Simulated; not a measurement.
# Fe2B2Se, PBE: a self-consistent calculation at fixed positions

Program: an electronic-structure code (development build), plane waves with its own PAW datasets. The cell is a known structure type with other elements put in, then strained and with its atoms displaced. It was generated, and needn't be a real material.

## Input

Lengths are in Å, energies in eV and positions fractional. Keys for the starting density, mixing and convergence are left out.

```yaml
crystal:
  lattice:
    - [0.079158, 3.642158, -0.021959]
    - [3.632835, 0.079158, 0.104727]
    - [1.704202, 1.892486, -5.225294]
  atoms:
    - { symbol: Fe, position: [0.710948, 0.241322, 0.506344] }
    - { symbol: Fe, position: [0.259594, 0.794205, 0.481406] }
    - { symbol: B, position: [0.340357, 0.369999, 0.302323] }
    - { symbol: B, position: [0.670376, 0.705087, 0.719271] }
    - { symbol: Se, position: [0.068782, 0.012512, 0.049259] }
kpoints:
  mp_grid: { grid: [5, 5, 4], shift: [0.0, 0.5, 0.5] }
magnetization:
  spin_polarized: false
scf:
  occupations: { method: fermi_dirac }
  lower_state_search: "off"
hamiltonian:
  pseudopotentials: { kind: paw }
  xc: pbe
basis:
  ecutwfc: 420
```

## Result

- Free energy: -14738.0625 eV per cell, -2947.6125 eV per atom (its zero depends on the PAW datasets)
- Energy extrapolated to zero smearing: -14737.9547 eV per cell
- Valence electrons: 54
- k-points at the start of the run: 50
- Spin: not polarised

Electrons near each atom are the smooth valence density's integral over a sphere (radii in Å: Fe 1.40, B 1.15, Se 1.40). The spheres may overlap, only waves up to 11 Å⁻¹ are summed, and the values aren't ionic charges.

| Atom | Electrons |
|---|---|
| Fe 1 | 16.09 |
| Fe 2 | 16.10 |
| B 3 | 2.74 |
| B 4 | 2.58 |
| Se 5 | 14.64 |

Long-wave Fourier components of the smooth valence density, as its integral over the cell times exp(-iG·r), in electrons:

| h k l | d, Å | Re | Im |
|---|---|---|---|
| 0 0 1 | 5.260 | -16.3 | -5.18 |
| 0 1 0 | 3.491 | 14.3 | -1.03 |
| 1 0 1 | 3.454 | 8.26 | -7.39 |
| 1 0 0 | 3.425 | 5.31 | -5.18 |
| 0 1 1 | 3.368 | 6.49 | -3.54 |
| 0 0 2 | 2.630 | 27.1 | -3.88 |
| 1 1 1 | 2.627 | -11.9 | -8.26 |
| 0 1 -1 | 2.597 | 6.41 | 2.64 |
| 1 0 2 | 2.543 | 6.61 | -8.67 |
| 1 -1 0 | 2.514 | -9.28 | -7.04 |
| 1 0 -1 | 2.508 | 16.0 | -0.89 |
| 0 1 2 | 2.450 | 8.89 | -6.63 |
| 1 1 0 | 2.381 | 25.5 | -4.46 |
| 1 1 2 | 2.321 | 22.5 | -6.83 |

This state isn't known to be the ground state.
